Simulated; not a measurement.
# PrTe2Ru3, r2SCAN +U: a self-consistent calculation at fixed positions

Program: an electronic-structure code (development build), plane waves with its own PAW datasets. The cell is a known structure type with other elements put in, then strained and with its atoms displaced. It was generated, and needn't be a real material.

## Input

Lengths are in Å, energies in eV and positions fractional. Keys for the starting density, mixing and convergence are left out.

```yaml
crystal:
  lattice:
    - [6.521434, -0.028308, -0.099682]
    - [-3.285232, 5.773344, 0.029503]
    - [-0.053951, -0.01271, 3.663366]
  atoms:
    - { symbol: Pr, position: [0.990799, 0.991864, 0.016869] }
    - { symbol: Te, position: [0.331226, 0.674159, 0.009039] }
    - { symbol: Te, position: [0.654695, 0.328343, 0.020619] }
    - { symbol: Ru, position: [0.492137, 0.995915, 0.520219] }
    - { symbol: Ru, position: [0.494179, 0.497445, 0.499745] }
    - { symbol: Ru, position: [0.996818, 0.499965, 0.489055] }
kpoints:
  mp_grid: { grid: [3, 3, 5], shift: [0.0, 0.0, 0.5] }
magnetization:
  spin_polarized: false
scf:
  occupations: { method: gaussian, width: 0.1089 }
hamiltonian:
  pseudopotentials: { kind: paw }
  xc: r2scan
  hubbard:
    projectors: all-electron-ortho-atomic
    sites:
      - { species: Pr, l: f, u_eff: 2.93 }
      - { species: Ru, l: d, u_eff: 0.74 }
basis:
  ecutwfc: 500
```

## Result

- Free energy: -38605.4473 eV per cell, -6434.2412 eV per atom (its zero depends on the PAW datasets)
- Energy extrapolated to zero smearing: -38605.4233 eV per cell
- Valence electrons: 93
- k-points at the start of the run: 23
- Spin: not polarised

Electrons near each atom are the smooth valence density's integral over a sphere (radii in Å: Pr 1.40, Te 1.40, Ru 1.40). The spheres may overlap, only waves up to 11 Å⁻¹ are summed, and the values aren't ionic charges.

| Atom | Electrons |
|---|---|
| Pr 1 | 10.19 |
| Te 2 | 14.38 |
| Te 3 | 14.38 |
| Ru 4 | 15.18 |
| Ru 5 | 15.15 |
| Ru 6 | 15.15 |

Eigenvalues of the Hubbard occupation matrices (for one spin):

- Pr 1 4f: 0.01 0.01 0.01 0.02 0.02 0.06 0.99
- Ru 4 4d: 0.60 0.67 0.78 0.89 0.89
- Ru 5 4d: 0.61 0.65 0.78 0.89 0.90
- Ru 6 4d: 0.61 0.64 0.78 0.89 0.90

Long-wave Fourier components of the smooth valence density, as its integral over the cell times exp(-iG·r), in electrons:

| h k l | d, Å | Re | Im |
|---|---|---|---|
| 0 1 0 | 5.759 | -16.6 | 0.74 |
| 1 -1 0 | 5.695 | -17.6 | -0.96 |
| 1 0 0 | 5.652 | -18.1 | -0.97 |
| 0 0 1 | 3.662 | -5.43 | -2.16 |
| 1 -2 0 | 3.321 | 15.8 | 1.12 |
| 1 1 0 | 3.296 | 15.6 | 0.95 |
| 2 -1 0 | 3.260 | 15.5 | 2.08 |
| 1 0 -1 | 3.116 | 4.88 | 2.09 |
| 1 -1 -1 | 3.112 | 6.51 | 0.14 |
| 0 1 -1 | 3.100 | 7.39 | -1.93 |
| 0 1 1 | 3.080 | 6.10 | 2.56 |
| 1 -1 1 | 3.049 | 5.07 | -0.49 |
| 1 0 1 | 3.033 | 5.96 | -1.08 |
| 0 2 0 | 2.880 | 22.9 | 1.49 |

This state isn't known to be the ground state.
